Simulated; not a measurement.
# F11NaZr2Ag, r2SCAN: a self-consistent calculation at fixed positions

Program: an electronic-structure code (development build), plane waves with its own PAW datasets. The cell is strained, with displaced atoms. It was generated, and needn't be a real material.

## Input

Lengths are in Å, energies in eV and positions fractional. Keys for the starting density, mixing and convergence are left out.

```yaml
crystal:
  lattice:
    - [7.581402, -0.155333, -0.267287]
    - [-0.750594, 5.45933, 0.285363]
    - [-2.219082, -1.533433, 5.045949]
  atoms:
    - { symbol: F, position: [0.348308, 0.726715, 0.586856] }
    - { symbol: F, position: [0.652324, 0.274943, 0.406466] }
    - { symbol: F, position: [0.013424, 0.347998, 0.340448] }
    - { symbol: F, position: [0.980691, 0.661757, 0.648613] }
    - { symbol: Na, position: [0.991554, 0.020873, 0.015321] }
    - { symbol: F, position: [0.498227, 0.483929, 0.998031] }
    - { symbol: F, position: [0.300696, 0.221082, 0.515731] }
    - { symbol: F, position: [0.663771, 0.768024, 0.458013] }
    - { symbol: Zr, position: [0.220461, 0.486516, 0.721156] }
    - { symbol: Zr, position: [0.78628, 0.490434, 0.268341] }
    - { symbol: F, position: [0.100592, 0.274746, 0.84945] }
    - { symbol: F, position: [0.905911, 0.72078, 0.162501] }
    - { symbol: F, position: [0.701619, 0.202588, 0.949461] }
    - { symbol: F, position: [0.291308, 0.788724, 0.050018] }
    - { symbol: Ag, position: [0.476491, 0.977057, 0.477605] }
kpoints:
  mp_grid: { grid: [3, 4, 4], shift: [0.5, 0.5, 0.0] }
magnetization:
  spin_polarized: false
scf:
  occupations: { method: fermi_dirac }
  lower_state_search: "off"
hamiltonian:
  pseudopotentials: { kind: paw }
  xc: r2scan
basis:
  ecutwfc: 500
```

## Result

- Free energy: -26405.2410 eV per cell, -1760.3494 eV per atom (its zero depends on the PAW datasets)
- Energy extrapolated to zero smearing: -26405.1708 eV per cell
- Valence electrons: 129
- k-points at the start of the run: 24
- Spin: not polarised

Electrons near each atom are the smooth valence density's integral over a sphere (radii in Å: F 0.96, Na 1.40, Zr 1.40, Ag 1.40). The spheres may overlap, only waves up to 11 Å⁻¹ are summed, and the values aren't ionic charges.

| Atom | Electrons |
|---|---|
| F 1 | 6.85 |
| F 2 | 6.81 |
| F 3 | 6.90 |
| F 4 | 6.83 |
| Na 5 | 8.44 |
| F 6 | 6.82 |
| F 7 | 6.78 |
| F 8 | 6.75 |
| Zr 9 | 10.89 |
| Zr 10 | 11.21 |
| F 11 | 6.86 |
| F 12 | 6.88 |
| F 13 | 6.78 |
| F 14 | 6.76 |
| Ag 15 | 18.27 |

Long-wave Fourier components of the smooth valence density, as its integral over the cell times exp(-iG·r), in electrons:

| h k l | d, Å | Re | Im |
|---|---|---|---|
| 1 0 0 | 6.686 | -4.31 | -2.86 |
| 1 0 -1 | 5.345 | -2.54 | 2.35 |
| 0 1 0 | 5.264 | -6.33 | -0.25 |
| 0 0 1 | 5.034 | -15.5 | -4.77 |
| 1 -1 0 | 4.762 | -16.9 | 1.40 |
| 0 1 -1 | 4.223 | -7.06 | -2.24 |
| 1 1 -1 | 3.893 | 54.5 | 3.95 |
| 1 1 0 | 3.706 | -9.97 | -5.19 |
| 2 0 -1 | 3.644 | -9.33 | 0.20 |
| 1 -1 -1 | 3.622 | 35.7 | -2.40 |
| 1 0 1 | 3.359 | 40.1 | 3.80 |
| 2 0 0 | 3.343 | 7.87 | 3.42 |
| 1 -1 1 | 3.317 | 2.63 | 2.99 |
| 0 1 1 | 3.244 | -3.33 | -5.71 |

This state isn't known to be the ground state.
